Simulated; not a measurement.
# I2Na2O4F3H, PBE: a self-consistent calculation at fixed positions

Program: an electronic-structure code (development build), plane waves with its own PAW datasets. The cell is a crystal's, with a point defect. It was generated, and needn't be a real material.

## Input

Lengths are in Å, energies in eV and positions fractional. Keys for the starting density, mixing and convergence are left out.

```yaml
crystal:
  lattice:
    - [3.495254, 3.531015, -0.074521]
    - [3.596811, -3.627758, 0.074761]
    - [-0.000254, 0.150858, -7.549802]
  atoms:
    - { symbol: I, position: [0.501783, 0.453378, 0.73376] }
    - { symbol: I, position: [0.434126, 0.51494, 0.258689] }
    - { symbol: Na, position: [0.008501, 0.998094, 0.974082] }
    - { symbol: Na, position: [0.010087, 0.055381, 0.506232] }
    - { symbol: O, position: [0.668415, 0.301301, 0.93982] }
    - { symbol: O, position: [0.295672, 0.682428, 0.430713] }
    - { symbol: O, position: [0.341512, 0.68218, 0.081062] }
    - { symbol: O, position: [0.657258, 0.319086, 0.570654] }
    - { symbol: F, position: [0.235054, 0.127198, 0.744087] }
    - { symbol: F, position: [0.723388, 0.805858, 0.273853] }
    - { symbol: H, position: [0.173462, 0.286139, 0.26214] }
    - { symbol: F, position: [0.822433, 0.778004, 0.762661] }
kpoints:
  mp_grid: { grid: [4, 4, 3], shift: [0.5, 0.0, 0.5] }
magnetization:
  spin_polarized: false
scf:
  occupations: { method: fermi_dirac }
  lower_state_search: "off"
hamiltonian:
  pseudopotentials: { kind: paw }
  xc: pbe
basis:
  ecutwfc: 420
```

## Result

- Free energy: -22700.7123 eV per cell, -1891.7260 eV per atom (its zero depends on the PAW datasets)
- Energy extrapolated to zero smearing: -22700.7123 eV per cell
- Valence electrons: 98
- k-points at the start of the run: 24
- Spin: not polarised

Electrons near each atom are the smooth valence density's integral over a sphere (radii in Å: I 1.40, Na 1.40, O 0.95, F 0.96, H 0.66). The spheres may overlap, only waves up to 11 Å⁻¹ are summed, and the values aren't ionic charges.

| Atom | Electrons |
|---|---|
| I 1 | 16.13 |
| I 2 | 16.63 |
| Na 3 | 8.38 |
| Na 4 | 8.34 |
| O 5 | 5.57 |
| O 6 | 5.91 |
| O 7 | 5.87 |
| O 8 | 6.03 |
| F 9 | 6.70 |
| F 10 | 6.71 |
| H 11 | 0.71 |
| F 12 | 6.65 |

Long-wave Fourier components of the smooth valence density, as its integral over the cell times exp(-iG·r), in electrons:

| h k l | d, Å | Re | Im |
|---|---|---|---|
| 0 0 1 | 7.545 | -3.20 | 6.78 |
| 0 1 0 | 5.107 | -12.0 | 1.83 |
| 1 0 0 | 4.967 | -17.4 | -1.53 |
| 0 1 -1 | 4.286 | -14.1 | -3.84 |
| 1 0 1 | 4.205 | -5.78 | 5.63 |
| 0 1 1 | 4.174 | 18.6 | 8.23 |
| 1 0 -1 | 4.095 | 7.89 | -3.21 |
| 0 0 2 | 3.772 | -14.6 | 2.31 |
| 1 -1 0 | 3.576 | 37.9 | 1.25 |
| 1 1 0 | 3.545 | 39.0 | 5.11 |
| 1 -1 1 | 3.284 | 21.3 | 5.35 |
| 1 1 1 | 3.209 | 1.20 | 0.14 |
| 1 1 -1 | 3.208 | -2.27 | 2.36 |
| 1 -1 -1 | 3.182 | -23.9 | -8.70 |

This state isn't known to be the ground state.
